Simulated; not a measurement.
# RbO, r2SCAN: a self-consistent calculation at fixed positions

Program: an electronic-structure code (development build), plane waves with its own PAW datasets. The system is an isolated atom, molecule or cluster in a periodic box.

## Input

Lengths are in Å, energies in eV and positions fractional. Keys for the starting density, mixing and convergence are left out.

```yaml
crystal:
  lattice:
    - [10.258228, 0.0, 0.0]
    - [0.0, 10.882414, 0.0]
    - [0.0, 0.0, 12.670151]
  atoms:
    - { symbol: Rb, position: [0.478667568, 0.447584719, 0.606649293], spin: 1.0 }
    - { symbol: O, position: [0.521332432, 0.552415281, 0.393350707] }
kpoints:
  mp_grid: { grid: [1, 1, 1], shift: [0.0, 0.0, 0.0] }
magnetization:
  spin_polarized: true
scf:
  occupations: { method: fermi_dirac, width: 0.0157 }
hamiltonian:
  pseudopotentials: { kind: paw }
  xc: r2scan
basis:
  ecutwfc: 500
```

## Result

- Free energy: -3842.9924 eV per cell, -1921.4962 eV per atom (its zero depends on the PAW datasets)
- Energy extrapolated to zero smearing: -3842.9924 eV per cell
- Valence electrons: 15
- k-points at the start of the run: 1
- Spin: collinear
- Total spin moment of the cell: about 1.0 μB

Electrons near each atom are the smooth valence density's integral over a sphere (radii in Å: Rb 1.40, O 0.95). The spheres may overlap, only waves up to 11 Å⁻¹ are summed, and the values aren't ionic charges. The spin moments are the program's own, from other spheres that don't overlap.

| Atom | Electrons | Spin moment, μB |
|---|---|---|
| Rb 1 | 7.43 | -0.01 |
| O 2 | 5.30 | 1.00 |

Long-wave Fourier components of the smooth valence density, as its integral over the cell times exp(-iG·r), in electrons:

| h k l | d, Å | Re | Im |
|---|---|---|---|
| 0 0 1 | 12.670 | -11.4 | 0.79 |
| 0 1 0 | 10.882 | -13.5 | -0.40 |
| 1 0 0 | 10.258 | -14.2 | -0.16 |
| 0 1 1 | 8.255 | 13.0 | -0.39 |
| 0 1 -1 | 8.255 | 7.49 | 0.92 |
| 1 0 1 | 7.973 | 11.9 | -0.56 |
| 1 0 -1 | 7.973 | 9.59 | 0.77 |
| 1 1 0 | 7.465 | 12.2 | 0.48 |
| 1 -1 0 | 7.465 | 13.4 | -0.20 |
| 1 1 1 | 6.431 | -12.9 | 0.21 |
| 1 1 -1 | 6.431 | -5.58 | -0.85 |
| 1 -1 1 | 6.431 | -8.59 | 0.69 |
| 1 -1 -1 | 6.431 | -11.8 | -0.43 |
| 0 0 2 | 6.335 | 3.01 | -0.89 |

This state isn't known to be the ground state.
